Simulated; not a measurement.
# LuNi5, PBE: a self-consistent calculation at fixed positions

Program: an electronic-structure code (development build), plane waves with its own PAW datasets. The cell is strained, with displaced atoms. It was generated, and needn't be a real material.

## Input

Lengths are in Å, energies in eV and positions fractional. Keys for the starting density, mixing and convergence are left out.

```yaml
crystal:
  lattice:
    - [5.040775, -0.070796, -0.04372]
    - [-2.581699, 4.257386, 0.03719]
    - [-0.035897, 0.014534, 4.065728]
  atoms:
    - { symbol: Lu, position: [0.030102, 0.036525, 0.001862] }
    - { symbol: Ni, position: [0.446593, 0.95955, 0.490019] }
    - { symbol: Ni, position: [0.487048, 0.469218, 0.427268] }
    - { symbol: Ni, position: [0.032646, 0.505351, 0.522098] }
    - { symbol: Ni, position: [0.336559, 0.670698, 0.948065] }
    - { symbol: Ni, position: [0.699624, 0.422424, 0.951475] }
kpoints:
  mp_grid: { grid: [4, 4, 5], shift: [0.5, 0.0, 0.5] }
magnetization:
  spin_polarized: false
scf:
  occupations: { method: fermi_dirac }
  lower_state_search: "off"
hamiltonian:
  pseudopotentials: { kind: paw }
  xc: pbe
basis:
  ecutwfc: 420
```

## Result

- Free energy: -43931.4476 eV per cell, -7321.9079 eV per atom (its zero depends on the PAW datasets)
- Energy extrapolated to zero smearing: -43931.3053 eV per cell
- Valence electrons: 115
- k-points at the start of the run: 40
- Spin: not polarised

Electrons near each atom are the smooth valence density's integral over a sphere (radii in Å: Lu 1.40, Ni 1.38). The spheres may overlap, only waves up to 11 Å⁻¹ are summed, and the values aren't ionic charges.

| Atom | Electrons |
|---|---|
| Lu 1 | 22.91 |
| Ni 2 | 17.87 |
| Ni 3 | 17.82 |
| Ni 4 | 18.02 |
| Ni 5 | 18.00 |
| Ni 6 | 17.75 |

Long-wave Fourier components of the smooth valence density, as its integral over the cell times exp(-iG·r), in electrons:

| h k l | d, Å | Re | Im |
|---|---|---|---|
| 1 -1 0 | 4.382 | -5.57 | -1.45 |
| 1 0 0 | 4.273 | -7.95 | -11.9 |
| 0 1 0 | 4.221 | -17.2 | 3.20 |
| 0 0 1 | 4.065 | 4.86 | 3.69 |
| 1 -1 -1 | 3.008 | 24.0 | 9.30 |
| 1 0 -1 | 2.962 | 18.4 | 1.39 |
| 1 -1 1 | 2.953 | 22.1 | -10.8 |
| 0 1 1 | 2.938 | 8.23 | -2.86 |
| 1 0 1 | 2.929 | 17.1 | 11.1 |
| 0 1 -1 | 2.918 | 14.1 | 2.51 |
| 2 -1 0 | 2.519 | 27.2 | 9.29 |
| 1 -2 0 | 2.487 | 22.6 | 18.2 |
| 1 1 0 | 2.427 | 24.1 | -15.5 |
| 2 -2 0 | 2.191 | 30.1 | -9.39 |

This state isn't known to be the ground state.
